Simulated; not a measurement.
# Pr2O3, PBE: a self-consistent calculation at fixed positions

Program: an electronic-structure code (development build), plane waves with its own PAW datasets. The cell matches entry 1010280 of the Crystallography Open Database, at 1.022 times its volume per atom.

## Input

Lengths are in Å, energies in eV and positions fractional. Keys for the starting density, mixing and convergence are left out.

```yaml
crystal:
  lattice:
    - [3.878352, 0.0, 0.0]
    - [-1.939176, 3.358754, 0.0]
    - [0.0, 0.0, 6.044185]
  atoms:
    - { symbol: Pr, position: [0.3333, 0.6667, 0.25] }
    - { symbol: Pr, position: [0.6667, 0.3333, 0.75] }
    - { symbol: O, position: [0.25, 0.25, 0.0] }
    - { symbol: O, position: [0.75, 0.0, 0.0] }
    - { symbol: O, position: [0.0, 0.75, 0.0] }
kpoints:
  mp_grid: { grid: [5, 5, 3], shift: [0.0, 0.0, 0.0] }
magnetization:
  spin_polarized: false
scf:
  occupations: { method: fermi_dirac }
  lower_state_search: "off"
hamiltonian:
  pseudopotentials: { kind: paw }
  xc: pbe
basis:
  ecutwfc: 420
```

## Result

- Free energy: -15566.1114 eV per cell, -3113.2223 eV per atom (its zero depends on the PAW datasets)
- Energy extrapolated to zero smearing: -15565.8419 eV per cell
- Valence electrons: 44
- k-points at the start of the run: 24
- Spin: not polarised

Electrons near each atom are the smooth valence density's integral over a sphere (radii in Å: Pr 1.40, O 0.95). The spheres may overlap, only waves up to 11 Å⁻¹ are summed, and the values aren't ionic charges.

| Atom | Electrons |
|---|---|
| Pr 1 | 10.83 |
| Pr 2 | 10.83 |
| O 3 | 5.79 |
| O 4 | 5.79 |
| O 5 | 5.79 |

Long-wave Fourier components of the smooth valence density, as the integral over the cell of the density times exp(-iG·r), in electrons:

| h k l | d, Å | Re | Im |
|---|---|---|---|
| 0 0 1 | 6.044 | 16.7 | 0.00 |
| 0 1 0 | 3.359 | -1.91 | 0.00 |
| 1 0 0 | 3.359 | -1.91 | 0.00 |
| 1 -1 0 | 3.359 | -1.92 | 0.00 |
| 0 0 2 | 3.022 | 2.09 | 0.00 |
| 0 1 1 | 2.936 | 13.6 | 0.00 |
| 0 1 -1 | 2.936 | -5.36 | 0.00 |
| 1 0 1 | 2.936 | -5.36 | 0.00 |
| 1 0 -1 | 2.936 | 13.6 | 0.00 |
| 1 -1 1 | 2.936 | 13.6 | 0.00 |
| 1 -1 -1 | 2.936 | -5.36 | 0.00 |
| 0 1 2 | 2.247 | 6.64 | 0.00 |
| 0 1 -2 | 2.247 | 6.70 | 0.00 |
| 1 0 2 | 2.247 | 6.70 | 0.00 |

This state isn't known to be the ground state. Spin polarisation was switched off, and a magnetic state may lie much lower.
